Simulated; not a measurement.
# Os4Li2, a composed functional: a self-consistent calculation at fixed positions

Program: an electronic-structure code (development build), plane waves with its own PAW datasets. The cell is a known structure type with other elements put in, at an estimated volume. It was generated, and needn't be a real material.

## Input

Lengths are in Å, energies in eV and positions fractional. Keys for the starting density, mixing and convergence are left out.

```yaml
crystal:
  lattice:
    - [0.0, 3.379284, 3.379284]
    - [3.379284, 0.0, 3.379284]
    - [3.379284, 3.379284, 0.0]
  atoms:
    - { symbol: Os, position: [0.625, 0.625, 0.625] }
    - { symbol: Os, position: [0.125, 0.625, 0.625] }
    - { symbol: Os, position: [0.625, 0.625, 0.125] }
    - { symbol: Os, position: [0.625, 0.125, 0.625] }
    - { symbol: Li, position: [0.0, 0.0, 0.0] }
    - { symbol: Li, position: [0.25, 0.25, 0.25] }
kpoints:
  mp_grid: { grid: [3, 3, 3], shift: [0, 0, 0] }
magnetization:
  spin_polarized: false
scf:
  occupations: { method: fermi_dirac }
hamiltonian:
  pseudopotentials: { kind: paw }
  xc: { preset: r2scan0, exx: 0.182 }
basis:
  ecutwfc: 500
```

## Result

The hybrid ran on the mesh above. Its free energy and density were then corrected to a 5×5×5 mesh, by adding the change that an r2SCAN run showed between the two meshes.

- Free energy: -45982.4560 eV per cell, -7663.7427 eV per atom (its zero depends on the PAW datasets)
- Valence electrons: 70
- k-points at the start of the run: 4
- Spin: not polarised

Electrons near each atom are the smooth valence density's integral over a sphere (radii in Å: Os 1.40, Li 1.40). The spheres may overlap, only waves up to 11 Å⁻¹ are summed, and the values aren't ionic charges.

| Atom | Electrons |
|---|---|
| Os 1 | 15.86 |
| Os 2 | 15.86 |
| Os 3 | 15.86 |
| Os 4 | 15.86 |
| Li 5 | 3.25 |
| Li 6 | 3.25 |

Long-wave Fourier components of the smooth valence density, as its integral over the cell times exp(-iG·r), in electrons:

| h k l | d, Å | Re | Im |
|---|---|---|---|
| 0 0 1 | 3.902 | -13.7 | 13.7 |
| 0 1 0 | 3.902 | -13.7 | 13.7 |
| 1 0 0 | 3.902 | -13.7 | 13.7 |
| 1 1 1 | 3.902 | -13.7 | -13.7 |
| 0 1 -1 | 2.389 | 3.25 | 0.00 |
| 1 0 -1 | 2.389 | 3.25 | 0.00 |
| 1 1 2 | 2.389 | 3.25 | 0.00 |
| 1 -1 0 | 2.389 | 3.25 | 0.00 |
| 1 2 1 | 2.389 | 3.25 | 0.00 |
| 2 1 1 | 2.389 | 3.25 | 0.00 |
| 0 1 2 | 2.038 | 8.93 | 8.93 |
| 0 2 1 | 2.038 | 8.93 | 8.93 |
| 1 0 2 | 2.038 | 8.93 | 8.93 |
| 1 1 -1 | 2.038 | 8.93 | -8.93 |

This state isn't known to be the ground state.
